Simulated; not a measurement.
# SmBa2SbN6, r2SCAN: a self-consistent calculation at fixed positions

Program: an electronic-structure code (development build), plane waves with its own PAW datasets. The cell is a known structure type with other elements put in, at an estimated volume. It was generated, and needn't be a real material.

## Input

Lengths are in Å, energies in eV and positions fractional. Keys for the starting density, mixing and convergence are left out.

```yaml
crystal:
  lattice:
    - [0.0, 4.330977, 4.330977]
    - [4.330977, 0.0, 4.330977]
    - [4.330977, 4.330977, 0.0]
  atoms:
    - { symbol: Sm, position: [0.5, 0.5, 0.5] }
    - { symbol: Ba, position: [0.25, 0.25, 0.25] }
    - { symbol: Ba, position: [0.75, 0.75, 0.75] }
    - { symbol: Sb, position: [0.0, 0.0, 0.0] }
    - { symbol: "N", position: [0.765, 0.235, 0.235] }
    - { symbol: "N", position: [0.235, 0.765, 0.235] }
    - { symbol: "N", position: [0.235, 0.765, 0.765] }
    - { symbol: "N", position: [0.765, 0.235, 0.765] }
    - { symbol: "N", position: [0.235, 0.235, 0.765] }
    - { symbol: "N", position: [0.765, 0.765, 0.235] }
kpoints:
  mp_grid: { grid: [4, 4, 4], shift: [0.0, 0.0, 0.0] }
magnetization:
  spin_polarized: false
scf:
  occupations: { method: fermi_dirac }
  lower_state_search: standard
hamiltonian:
  pseudopotentials: { kind: paw }
  xc: r2scan
basis:
  ecutwfc: 500
```

## Result

- Free energy: -28989.8579 eV per cell, -2898.9858 eV per atom (its zero depends on the PAW datasets)
- Energy extrapolated to zero smearing: -28989.7183 eV per cell
- Valence electrons: 81
- k-points at the start of the run: 8
- Spin: not polarised

Electrons near each atom are the smooth valence density's integral over a sphere (radii in Å: Sm 1.40, Ba 1.40, Sb 1.40, N 1.02). The spheres may overlap, only waves up to 11 Å⁻¹ are summed, and the values aren't ionic charges.

| Atom | Electrons |
|---|---|
| Sm 1 | 13.95 |
| Ba 2 | 7.36 |
| Ba 3 | 7.36 |
| Sb 4 | 13.93 |
| N 5 | 4.72 |
| N 6 | 4.72 |
| N 7 | 4.72 |
| N 8 | 4.72 |
| N 9 | 4.72 |
| N 10 | 4.72 |

Long-wave Fourier components of the smooth valence density, as its integral over the cell times exp(-iG·r), in electrons:

| h k l | d, Å | Re | Im |
|---|---|---|---|
| 0 0 1 | 5.001 | 1.99 | 0.00 |
| 0 1 0 | 5.001 | 1.99 | 0.00 |
| 1 0 0 | 5.001 | 1.99 | 0.00 |
| 1 1 1 | 5.001 | 1.99 | 0.00 |
| 0 1 1 | 4.331 | 19.8 | 0.00 |
| 1 0 1 | 4.331 | 19.8 | 0.00 |
| 1 1 0 | 4.331 | 19.8 | 0.00 |
| 0 1 -1 | 3.062 | 18.0 | 0.00 |
| 1 0 -1 | 3.062 | 18.0 | 0.00 |
| 1 1 2 | 3.062 | 18.0 | 0.00 |
| 1 2 1 | 3.062 | 18.0 | 0.00 |
| 1 -1 0 | 3.062 | 18.0 | 0.00 |
| 2 1 1 | 3.062 | 18.0 | 0.00 |
| 0 1 2 | 2.612 | -0.10 | 0.00 |

This state isn't known to be the ground state.
